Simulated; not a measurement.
# B2Ir3Er, r2SCAN: a self-consistent calculation at fixed positions

Program: an electronic-structure code (development build), plane waves with its own PAW datasets. The cell is disordered. It was generated, and needn't be a real material.

## Input

Lengths are in Å, energies in eV and positions fractional. Keys for the starting density, mixing and convergence are left out.

```yaml
crystal:
  lattice:
    - [3.383914, 0.130032, -0.07617]
    - [0.262499, 4.688613, -0.508545]
    - [-0.173277, -0.6139, 5.110543]
  atoms:
    - { symbol: B, position: [0.4439, 0.840673, 0.798134] }
    - { symbol: B, position: [0.786955, 0.126337, 0.932612] }
    - { symbol: Ir, position: [0.572018, 0.564155, 0.066236] }
    - { symbol: Ir, position: [0.310028, 0.142378, 0.168293] }
    - { symbol: Ir, position: [0.265211, 0.417282, 0.626943] }
    - { symbol: Er, position: [0.892397, 0.916614, 0.48521] }
kpoints:
  mp_grid: { grid: [5, 4, 4], shift: [0.5, 0.5, 0.0] }
magnetization:
  spin_polarized: false
scf:
  occupations: { method: fermi_dirac }
  lower_state_search: standard
hamiltonian:
  pseudopotentials: { kind: paw }
  xc: r2scan
basis:
  ecutwfc: 500
```

## Result

- Free energy: -48252.8609 eV per cell, -8042.1435 eV per atom (its zero depends on the PAW datasets)
- Energy extrapolated to zero smearing: -48252.6741 eV per cell
- Valence electrons: 79
- k-points at the start of the run: 40
- Spin: not polarised

Electrons near each atom are the smooth valence density's integral over a sphere (radii in Å: B 1.15, Ir 1.40, Er 1.40). The spheres may overlap, only waves up to 11 Å⁻¹ are summed, and the values aren't ionic charges.

| Atom | Electrons |
|---|---|
| B 1 | 3.25 |
| B 2 | 3.32 |
| Ir 3 | 16.46 |
| Ir 4 | 16.71 |
| Ir 5 | 16.30 |
| Er 6 | 20.57 |

Long-wave Fourier components of the smooth valence density, as its integral over the cell times exp(-iG·r), in electrons:

| h k l | d, Å | Re | Im |
|---|---|---|---|
| 0 0 1 | 5.012 | -5.94 | -6.36 |
| 0 1 0 | 4.584 | 2.69 | -2.48 |
| 0 1 -1 | 3.834 | -9.85 | 4.33 |
| 1 0 0 | 3.369 | -4.05 | -5.66 |
| 0 1 1 | 3.060 | -12.6 | -12.7 |
| 1 0 -1 | 2.849 | -21.2 | -5.52 |
| 1 1 0 | 2.831 | -0.73 | 11.2 |
| 1 0 1 | 2.746 | -17.8 | 1.90 |
| 1 1 -1 | 2.668 | 8.37 | -27.3 |
| 1 -1 0 | 2.611 | 29.2 | 2.69 |
| 0 0 2 | 2.506 | 13.5 | -17.5 |
| 0 1 -2 | 2.439 | 11.2 | -0.37 |
| 1 -1 1 | 2.412 | -18.1 | -14.3 |
| 1 1 1 | 2.302 | -7.88 | -19.7 |

This state isn't known to be the ground state.
